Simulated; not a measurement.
# Ni5Au, a composed functional: a self-consistent calculation at fixed positions

Program: an electronic-structure code (development build), plane waves with its own PAW datasets. The cell is a known structure type with other elements put in, at an estimated volume. It was generated, and needn't be a real material.

## Input

Lengths are in Å, energies in eV and positions fractional. Keys for the starting density, mixing and convergence are left out.

```yaml
crystal:
  lattice:
    - [2.352728, 4.075041, 0.0]
    - [-2.352728, 4.075041, 0.0]
    - [0.0, 0.0, 3.739198]
  atoms:
    - { symbol: Ni, position: [0.3333, 0.3334, 0.0] }
    - { symbol: Ni, position: [0.6666, 0.6667, 0.0] }
    - { symbol: Ni, position: [0.5, 0.5, 0.5] }
    - { symbol: Ni, position: [0.5, 0.0, 0.5] }
    - { symbol: Ni, position: [0.0, 0.5, 0.5] }
    - { symbol: Au, position: [0.0, 0.0, 0.0] }
kpoints:
  mp_grid: { grid: [3, 3, 3], shift: [0, 0, 0] }
magnetization:
  spin_polarized: false
scf:
  occupations: { method: fermi_dirac, width: 0.0187 }
hamiltonian:
  pseudopotentials: { kind: paw }
  xc: { exchange: pbesol, correlation: pbesol, exx: { coeff: 0.209 } }
basis:
  ecutwfc: 420
```

## Result

The hybrid ran on the mesh above. Its free energy and density were then corrected to a 5×5×5 mesh, by adding the change that a PBEsol run showed between the two meshes.

- Free energy: -42095.4093 eV per cell, -7015.9015 eV per atom (its zero depends on the PAW datasets)
- Valence electrons: 109
- k-points at the start of the run: 8
- Spin: not polarised

Electrons near each atom are the smooth valence density's integral over a sphere (radii in Å: Ni 1.38, Au 1.40). The spheres may overlap, only waves up to 11 Å⁻¹ are summed, and the values aren't ionic charges.

| Atom | Electrons |
|---|---|
| Ni 1 | 18.12 |
| Ni 2 | 18.12 |
| Ni 3 | 18.07 |
| Ni 4 | 18.07 |
| Ni 5 | 18.07 |
| Au 6 | 17.80 |

Long-wave Fourier components of the smooth valence density, as its integral over the cell times exp(-iG·r), in electrons:

| h k l | d, Å | Re | Im |
|---|---|---|---|
| 0 1 0 | 4.075 | -16.2 | 0.00 |
| 1 0 0 | 4.075 | -16.2 | 0.00 |
| 1 1 0 | 4.075 | -16.2 | 0.00 |
| 0 0 1 | 3.739 | -1.16 | 0.00 |
| 0 1 1 | 2.755 | 10.8 | 0.00 |
| 0 1 -1 | 2.755 | 10.8 | 0.00 |
| 1 0 1 | 2.755 | 10.8 | 0.00 |
| 1 0 -1 | 2.755 | 10.8 | 0.00 |
| 1 1 1 | 2.755 | 10.8 | 0.00 |
| 1 1 -1 | 2.755 | 10.8 | 0.00 |
| 1 -1 0 | 2.353 | 20.9 | 0.01 |
| 1 2 0 | 2.353 | 20.9 | -0.01 |
| 2 1 0 | 2.353 | 20.9 | 0.01 |
| 0 2 0 | 2.038 | 28.6 | 0.01 |

This state isn't known to be the ground state.
